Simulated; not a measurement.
# Ti2Pr2Ge2, RPBE with spin-orbit coupling: a self-consistent calculation at fixed positions

Program: an electronic-structure code (development build), plane waves with its own PAW datasets. The cell is strained, with displaced atoms. It was generated, and needn't be a real material.

## Input

Lengths are in Å, energies in eV and positions fractional. Keys for the starting density, mixing and convergence are left out.

```yaml
crystal:
  lattice:
    - [4.112238, -0.022709, -0.016679]
    - [-0.022709, 4.139939, -0.014864]
    - [-0.031892, -0.02842, 7.991358]
  atoms:
    - { symbol: Ti, position: [0.760948, 0.252498, 0.001859], spin: 1, spin_axis: [0.99998, -0.00552, -0.00406] }
    - { symbol: Ti, position: [0.272213, 0.739714, 0.003344], spin: 1, spin_axis: [0.99998, -0.00552, -0.00406] }
    - { symbol: Pr, position: [0.236366, 0.255424, 0.649955], spin: 2, spin_axis: [0.99998, -0.00552, -0.00406] }
    - { symbol: Pr, position: [0.755522, 0.72082, 0.36668], spin: 2, spin_axis: [0.99998, -0.00552, -0.00406] }
    - { symbol: Ge, position: [0.278975, 0.266523, 0.22832] }
    - { symbol: Ge, position: [0.762375, 0.75801, 0.784359] }
kpoints:
  mp_grid: { grid: [5, 4, 3], shift: [0.5, 0.5, 0.5] }
magnetization:
  noncollinear: true
  spin_orbit: true
scf:
  occupations: { method: fermi_dirac }
hamiltonian:
  pseudopotentials: { kind: paw_fr }
  xc: rpbe
basis:
  ecutwfc: 420
```

## Result

- Free energy: -27515.5426 eV per cell, -4585.9238 eV per atom (its zero depends on the PAW datasets)
- Energy extrapolated to zero smearing: -27515.2895 eV per cell
- Valence electrons: 78
- k-points at the start of the run: 60
- Spin: spinor wavefunctions
- Total spin moment of the cell: about (2.1, 0.8, -6.4) μB

Electrons near each atom are the smooth valence density's integral over a sphere (radii in Å: Ti 1.40, Pr 1.40, Ge 1.40). The spheres may overlap, only waves up to 11 Å⁻¹ are summed, and the values aren't ionic charges. The spin moments are the program's own, under a smooth weight round each atom that overlaps its neighbours', so an atom can show some of a neighbour's spin and they needn't add up to the total.

| Atom | Electrons | Spin moment (x, y, z), μB |
|---|---|---|
| Ti 1 | 10.87 | 0.15, 0.05, -0.41 |
| Ti 2 | 10.87 | 0.16, 0.05, -0.42 |
| Pr 3 | 10.48 | 0.64, 0.25, -1.93 |
| Pr 4 | 10.47 | 0.62, 0.25, -1.94 |
| Ge 5 | 13.12 | -0.01, 0.00, 0.02 |
| Ge 6 | 13.15 | 0.00, 0.00, 0.01 |

Long-wave Fourier components of the smooth valence density, as its integral over the cell times exp(-iG·r), in electrons:

| h k l | d, Å | Re | Im |
|---|---|---|---|
| 0 0 1 | 7.991 | 12.5 | 0.20 |
| 0 1 0 | 4.140 | -3.11 | -0.11 |
| 1 0 0 | 4.112 | -0.85 | 0.24 |
| 0 0 2 | 3.995 | -6.66 | 1.46 |
| 0 1 -1 | 3.687 | 10.3 | -2.14 |
| 1 0 -1 | 3.668 | 8.75 | -2.78 |
| 0 1 1 | 3.665 | -9.71 | 2.77 |
| 1 0 1 | 3.644 | -11.2 | 3.43 |
| 1 -1 0 | 2.934 | 15.8 | 0.28 |
| 1 1 0 | 2.901 | -15.2 | 1.74 |
| 0 1 -2 | 2.885 | 16.6 | 1.85 |
| 1 0 -2 | 2.877 | 17.1 | 0.97 |
| 0 1 2 | 2.865 | -16.3 | 1.25 |
| 1 0 2 | 2.854 | -16.3 | 2.04 |

This state isn't known to be the ground state. An open f shell has many self-consistent states, and a run often ends in a higher one.
